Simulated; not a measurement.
# Rh2LaSi2, PBE: a self-consistent calculation at fixed positions

Program: an electronic-structure code (development build), plane waves with its own PAW datasets. The cell is a known structure type with other elements put in, at an estimated volume. It was generated, and needn't be a real material.

## Input

Lengths are in Å, energies in eV and positions fractional. Keys for the starting density, mixing and convergence are left out.

```yaml
crystal:
  lattice:
    - [0.0, 4.131488, 0.0]
    - [4.131488, 0.0, 0.0]
    - [2.065744, 2.065744, -4.882667]
  atoms:
    - { symbol: Rh, position: [0.75, 0.25, 0.5] }
    - { symbol: Rh, position: [0.25, 0.75, 0.5] }
    - { symbol: La, position: [0.0, 0.0, 0.0] }
    - { symbol: Si, position: [0.375, 0.375, 0.25] }
    - { symbol: Si, position: [0.625, 0.625, 0.75] }
kpoints:
  mp_grid: { grid: [5, 5, 4], shift: [0.0, 0.0, 0.5] }
magnetization:
  spin_polarized: false
scf:
  occupations: { method: gaussian, width: 0.2091 }
  lower_state_search: "off"
hamiltonian:
  pseudopotentials: { kind: paw }
  xc: pbe
basis:
  ecutwfc: 420
```

## Result

- Free energy: -20332.6712 eV per cell, -4066.5342 eV per atom (its zero depends on the PAW datasets)
- Energy extrapolated to zero smearing: -20332.6417 eV per cell
- Valence electrons: 53
- k-points at the start of the run: 30
- Spin: not polarised

Electrons near each atom are the smooth valence density's integral over a sphere (radii in Å: Rh 1.40, La 1.40, Si 1.40). The spheres may overlap, only waves up to 11 Å⁻¹ are summed, and the values aren't ionic charges.

| Atom | Electrons |
|---|---|
| Rh 1 | 16.58 |
| Rh 2 | 16.58 |
| La 3 | 8.32 |
| Si 4 | 3.90 |
| Si 5 | 3.90 |

Long-wave Fourier components of the smooth valence density, as its integral over the cell times exp(-iG·r), in electrons:

| h k l | d, Å | Re | Im |
|---|---|---|---|
| 0 0 1 | 4.883 | -21.0 | 0.00 |
| 0 1 0 | 3.805 | 3.08 | 0.00 |
| 0 1 1 | 3.805 | 3.08 | 0.00 |
| 1 0 0 | 3.805 | 3.08 | 0.00 |
| 1 0 1 | 3.805 | 3.08 | 0.00 |
| 1 1 1 | 2.921 | -15.2 | 0.00 |
| 1 -1 0 | 2.921 | -15.2 | 0.00 |
| 0 1 2 | 2.557 | 3.76 | 0.00 |
| 0 1 -1 | 2.557 | 3.76 | 0.00 |
| 1 0 2 | 2.557 | 3.76 | 0.00 |
| 1 0 -1 | 2.557 | 3.76 | 0.00 |
| 1 1 0 | 2.507 | 20.7 | 0.00 |
| 1 1 2 | 2.507 | 20.7 | 0.00 |
| 1 -1 1 | 2.507 | 20.7 | 0.00 |

This state isn't known to be the ground state.
